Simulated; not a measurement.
# Ta2Se4Pb2, a composed functional: a self-consistent calculation at fixed positions

Program: an electronic-structure code (development build), plane waves with its own PAW datasets. The cell is strained, with displaced atoms. It was generated, and needn't be a real material.

## Input

Lengths are in Å, energies in eV and positions fractional. Keys for the starting density, mixing and convergence are left out.

```yaml
crystal:
  lattice:
    - [5.243232, 3.115842, -0.020516]
    - [-1.722632, 3.072347, -0.032085]
    - [0.015723, -0.091623, 9.63223]
  atoms:
    - { symbol: Ta, position: [0.207482, 0.460411, 0.518114] }
    - { symbol: Ta, position: [0.60497, 0.961943, 0.527645] }
    - { symbol: Se, position: [0.983327, 0.013041, 0.285035] }
    - { symbol: Se, position: [0.485262, 0.484058, 0.322476] }
    - { symbol: Se, position: [0.031009, 0.015448, 0.676619] }
    - { symbol: Se, position: [0.489773, 0.461893, 0.709625] }
    - { symbol: Pb, position: [0.991651, 0.948469, 0.028975] }
    - { symbol: Pb, position: [0.52953, 0.538022, 0.996852] }
kpoints:
  mp_grid: { grid: [3, 5, 2], shift: [0.0, 0.5, 0.5] }
magnetization:
  spin_polarized: false
scf:
  occupations: { method: fermi_dirac }
  lower_state_search: "off"
hamiltonian:
  pseudopotentials: { kind: paw }
  xc: { exchange: { slater: 0.25, rpw86: 0.75 }, correlation: pbesol }
basis:
  ecutwfc: 420
```

## Result

- Free energy: -65486.0409 eV per cell, -8185.7551 eV per atom (its zero depends on the PAW datasets)
- Energy extrapolated to zero smearing: -65485.9819 eV per cell
- Valence electrons: 118
- k-points at the start of the run: 15
- Spin: not polarised

Electrons near each atom are the smooth valence density's integral over a sphere (radii in Å: Ta 1.40, Se 1.40, Pb 1.40). The spheres may overlap, only waves up to 11 Å⁻¹ are summed, and the values aren't ionic charges.

| Atom | Electrons |
|---|---|
| Ta 1 | 11.21 |
| Ta 2 | 11.06 |
| Se 3 | 15.00 |
| Se 4 | 15.09 |
| Se 5 | 15.13 |
| Se 6 | 15.29 |
| Pb 7 | 12.04 |
| Pb 8 | 11.96 |

Long-wave Fourier components of the smooth valence density, as the integral over the cell of the density times exp(-iG·r), in electrons:

| h k l | d, Å | Re | Im |
|---|---|---|---|
| 0 0 1 | 9.631 | -18.8 | 1.15 |
| 1 0 0 | 6.097 | -5.64 | -4.59 |
| 1 0 -1 | 5.167 | 2.08 | 13.3 |
| 1 0 1 | 5.137 | 9.33 | 2.36 |
| 0 0 2 | 4.815 | -1.73 | -9.70 |
| 1 0 -2 | 3.791 | -2.80 | 10.8 |
| 1 0 2 | 3.767 | -6.69 | -9.28 |
| 0 1 0 | 3.521 | 0.20 | -1.46 |
| 0 1 -1 | 3.326 | -2.07 | 9.10 |
| 0 1 1 | 3.288 | 2.00 | 3.86 |
| 0 0 3 | 3.210 | 39.4 | 3.31 |
| 1 1 0 | 3.083 | 47.8 | 10.7 |
| 2 0 0 | 3.049 | 53.1 | -10.1 |
| 1 -1 0 | 3.016 | 53.7 | 8.97 |

This state isn't known to be the ground state.
